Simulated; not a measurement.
# Ba2F12Cr2, r2SCAN: a self-consistent calculation at fixed positions

Program: an electronic-structure code (development build), plane waves with its own PAW datasets. The cell is a slab in vacuum. It was generated, and needn't be a real material.

## Input

Lengths are in Å, energies in eV and positions fractional. Keys for the starting density, mixing and convergence are left out.

```yaml
crystal:
  lattice:
    - [4.687047, 0.0, 0.0]
    - [-0.558284, 4.903971, 0.0]
    - [0.0, 0.0, 19.147032]
  atoms:
    - { symbol: Ba, position: [0.391299, 0.353243, 0.223191] }
    - { symbol: Ba, position: [0.2352, 0.199139, 0.466228] }
    - { symbol: F, position: [0.162062, 0.801322, 0.151677] }
    - { symbol: F, position: [0.039661, 0.639687, 0.401225] }
    - { symbol: F, position: [0.210004, 0.227131, 0.066672] }
    - { symbol: F, position: [0.141169, 0.048868, 0.309159] }
    - { symbol: F, position: [0.842966, 0.168988, 0.163059] }
    - { symbol: F, position: [0.674328, 0.994387, 0.405946] }
    - { symbol: F, position: [0.728298, 0.070575, 0.028392] }
    - { symbol: F, position: [0.629795, 0.884995, 0.280307] }
    - { symbol: F, position: [0.089821, 0.709332, 0.022204] }
    - { symbol: F, position: [0.989763, 0.546572, 0.280477] }
    - { symbol: F, position: [0.660076, 0.652306, 0.126092] }
    - { symbol: F, position: [0.565379, 0.482059, 0.358329] }
    - { symbol: Cr, position: [0.940289, 0.956834, 0.095336] }
    - { symbol: Cr, position: [0.839442, 0.742643, 0.346191] }
kpoints:
  mp_grid: { grid: [4, 4, 1], shift: [0.5, 0.5, 0.0] }
magnetization:
  spin_polarized: false
scf:
  occupations: { method: fermi_dirac, width: 0.1397 }
  lower_state_search: "off"
hamiltonian:
  pseudopotentials: { kind: paw }
  xc: r2scan
basis:
  ecutwfc: 500
```

## Result

- Free energy: -28419.4612 eV per cell, -1776.2163 eV per atom (its zero depends on the PAW datasets)
- Energy extrapolated to zero smearing: -28419.0226 eV per cell
- Valence electrons: 132
- k-points at the start of the run: 8
- Spin: not polarised

Electrons near each atom are the smooth valence density's integral over a sphere (radii in Å: Ba 1.40, F 0.96, Cr 1.40). The spheres may overlap, only waves up to 11 Å⁻¹ are summed, and the values aren't ionic charges.

| Atom | Electrons |
|---|---|
| Ba 1 | 7.35 |
| Ba 2 | 7.25 |
| F 3 | 6.75 |
| F 4 | 6.98 |
| F 5 | 6.65 |
| F 6 | 6.73 |
| F 7 | 6.77 |
| F 8 | 6.75 |
| F 9 | 6.65 |
| F 10 | 6.76 |
| F 11 | 6.58 |
| F 12 | 6.79 |
| F 13 | 6.69 |
| F 14 | 6.81 |
| Cr 15 | 15.27 |
| Cr 16 | 16.64 |

Long-wave Fourier components of the smooth valence density, as its integral over the cell times exp(-iG·r), in electrons:

| h k l | d, Å | Re | Im |
|---|---|---|---|
| 0 0 1 | 19.147 | 7.74 | -85.8 |
| 0 0 2 | 9.573 | -2.61 | 1.51 |
| 0 0 3 | 6.382 | 18.5 | -33.9 |
| 0 1 0 | 4.904 | 15.9 | 15.3 |
| 0 0 4 | 4.787 | -19.2 | -20.8 |
| 0 1 1 | 4.751 | 25.0 | -7.38 |
| 0 1 -1 | 4.751 | -1.57 | 4.60 |
| 1 0 0 | 4.657 | 25.2 | 12.8 |
| 1 0 1 | 4.525 | 22.2 | -14.7 |
| 1 0 -1 | 4.525 | -1.51 | 13.2 |
| 0 1 2 | 4.365 | 0.53 | -17.9 |
| 0 1 -2 | 4.365 | 20.0 | 5.91 |
| 1 0 2 | 4.188 | -0.87 | -12.0 |
| 1 0 -2 | 4.188 | 12.9 | 0.99 |

This state isn't known to be the ground state.
